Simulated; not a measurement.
# I3B6Se2Er2, PBE: a self-consistent calculation at fixed positions

Program: an electronic-structure code (development build), plane waves with its own PAW datasets. The cell is a stack of two films. It was generated, and needn't be a real material.

## Input

Lengths are in Å, energies in eV and positions fractional. Keys for the starting density, mixing and convergence are left out.

```yaml
crystal:
  lattice:
    - [4.273934, 0.021622, -0.092182]
    - [1.924079, -3.659492, -0.035808]
    - [-0.392507, -0.030957, 18.184613]
  atoms:
    - { symbol: I, position: [0.286689, 0.358951, 0.100267] }
    - { symbol: I, position: [0.773563, 0.132695, 0.299238] }
    - { symbol: I, position: [0.321934, 0.875203, 0.506848] }
    - { symbol: B, position: [0.679556, 0.689788, 0.174714] }
    - { symbol: B, position: [0.217714, 0.425995, 0.380325] }
    - { symbol: B, position: [0.709945, 0.17893, 0.579798] }
    - { symbol: B, position: [0.897342, 0.070252, 0.021988] }
    - { symbol: B, position: [0.375023, 0.83848, 0.221317] }
    - { symbol: B, position: [0.904636, 0.594938, 0.425206] }
    - { symbol: Se, position: [0.744013, 0.889828, 0.74986] }
    - { symbol: Se, position: [0.078114, 0.230853, 0.929582] }
    - { symbol: Er, position: [0.085439, 0.232735, 0.670323] }
    - { symbol: Er, position: [0.418691, 0.560907, 0.84024] }
kpoints:
  mp_grid: { grid: [5, 5, 1], shift: [0.0, 0.0, 0.5] }
magnetization:
  spin_polarized: false
scf:
  occupations: { method: fermi_dirac }
  lower_state_search: "off"
hamiltonian:
  pseudopotentials: { kind: paw }
  xc: pbe
basis:
  ecutwfc: 420
```

## Result

- Free energy: -58571.5569 eV per cell, -4505.5044 eV per atom (its zero depends on the PAW datasets)
- Energy extrapolated to zero smearing: -58570.9555 eV per cell
- Valence electrons: 145
- k-points at the start of the run: 13
- Spin: not polarised

Electrons near each atom are the smooth valence density's integral over a sphere (radii in Å: I 1.40, B 1.15, Se 1.40, Er 1.40). The spheres may overlap, only waves up to 11 Å⁻¹ are summed, and the values aren't ionic charges.

| Atom | Electrons |
|---|---|
| I 1 | 14.90 |
| I 2 | 14.84 |
| I 3 | 14.89 |
| B 4 | 2.74 |
| B 5 | 2.74 |
| B 6 | 2.30 |
| B 7 | 2.21 |
| B 8 | 2.76 |
| B 9 | 2.73 |
| Se 10 | 15.19 |
| Se 11 | 15.13 |
| Er 12 | 20.09 |
| Er 13 | 19.98 |

Long-wave Fourier components of the smooth valence density, as its integral over the cell times exp(-iG·r), in electrons:

| h k l | d, Å | Re | Im |
|---|---|---|---|
| 0 0 1 | 18.172 | 4.66 | 27.0 |
| 0 0 2 | 9.086 | -16.1 | 4.53 |
| 0 0 3 | 6.057 | -4.19 | -2.87 |
| 0 0 4 | 4.543 | -2.71 | -3.91 |
| 1 0 0 | 3.791 | 4.90 | -18.0 |
| 1 0 -1 | 3.741 | -10.5 | -12.2 |
| 1 0 1 | 3.682 | 5.02 | -2.56 |
| 0 1 0 | 3.669 | 5.80 | -22.8 |
| 0 0 5 | 3.634 | -38.6 | -4.51 |
| 0 1 1 | 3.599 | -24.7 | -13.5 |
| 0 1 -1 | 3.595 | -17.0 | -8.91 |
| 1 1 0 | 3.589 | 2.51 | -10.4 |
| 1 0 -2 | 3.549 | 12.0 | -18.7 |
| 1 1 -1 | 3.545 | -18.6 | 16.3 |

This state isn't known to be the ground state.
